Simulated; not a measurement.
# Ti2S6Ba2, r2SCAN: a self-consistent calculation at fixed positions

Program: an electronic-structure code (development build), plane waves with its own PAW datasets. The cell is a slab in vacuum. It was generated, and needn't be a real material.

## Input

Lengths are in Å, energies in eV and positions fractional. Keys for the starting density, mixing and convergence are left out.

```yaml
crystal:
  lattice:
    - [6.750854, 0.0, 0.0]
    - [-3.330734, -5.77669, 0.0]
    - [0.0, 0.0, 21.2610741]
  atoms:
    - { symbol: Ti, position: [0.999013, 0.000364, 0.60020835] }
    - { symbol: Ti, position: [0.995668, 0.991377, 0.46794037] }
    - { symbol: S, position: [0.33523, 0.172082, 0.39979166] }
    - { symbol: S, position: [0.163028, 0.837594, 0.53427427] }
    - { symbol: S, position: [0.828756, 0.677192, 0.4005449] }
    - { symbol: S, position: [0.671684, 0.84286, 0.53422454] }
    - { symbol: S, position: [0.829351, 0.159406, 0.40182263] }
    - { symbol: S, position: [0.161947, 0.332386, 0.53529473] }
    - { symbol: Ba, position: [0.655317, 0.328942, 0.53700744] }
    - { symbol: Ba, position: [0.331176, 0.670337, 0.40014176] }
kpoints:
  mp_grid: { grid: [3, 3, 1], shift: [0.5, 0.5, 0.0] }
magnetization:
  spin_polarized: false
scf:
  occupations: { method: fermi_dirac }
  lower_state_search: "off"
hamiltonian:
  pseudopotentials: { kind: paw }
  xc: r2scan
efield:
  axis: 3
  dipole_correction: true
  amplitude: 0.275
basis:
  ecutwfc: 500
```

## Result

- Free energy: -22385.1687 eV per cell, -2238.5169 eV per atom (its zero depends on the PAW datasets)
- Energy extrapolated to zero smearing: -22385.0384 eV per cell
- Valence electrons: 80
- k-points at the start of the run: 5
- Spin: not polarised

Electrons near each atom are the smooth valence density's integral over a sphere (radii in Å: Ti 1.40, S 1.32, Ba 1.40). The spheres may overlap, only waves up to 11 Å⁻¹ are summed, and the values aren't ionic charges.

| Atom | Electrons |
|---|---|
| Ti 1 | 10.89 |
| Ti 2 | 11.25 |
| S 3 | 5.19 |
| S 4 | 5.42 |
| S 5 | 5.24 |
| S 6 | 5.40 |
| S 7 | 5.21 |
| S 8 | 5.37 |
| Ba 9 | 7.30 |
| Ba 10 | 7.29 |

Long-wave Fourier components of the smooth valence density, as its integral over the cell times exp(-iG·r), in electrons:

| h k l | d, Å | Re | Im |
|---|---|---|---|
| 0 0 1 | 21.261 | -70.3 | -5.64 |
| 0 0 2 | 10.630 | 45.7 | 7.38 |
| 0 0 3 | 7.087 | -17.1 | -3.93 |
| 1 0 0 | 5.848 | 17.9 | 0.45 |
| 1 -1 0 | 5.809 | 18.8 | -0.15 |
| 0 1 0 | 5.777 | 19.2 | 0.33 |
| 1 0 1 | 5.639 | -17.1 | 3.55 |
| 1 0 -1 | 5.639 | -14.7 | -4.93 |
| 1 -1 1 | 5.604 | -15.4 | 4.33 |
| 1 -1 -1 | 5.604 | -17.9 | -3.51 |
| 0 1 1 | 5.575 | -15.4 | 3.83 |
| 0 1 -1 | 5.575 | -18.7 | -3.95 |
| 0 0 4 | 5.315 | -4.75 | -2.61 |
| 1 0 2 | 5.124 | 12.8 | -4.68 |

This state isn't known to be the ground state.
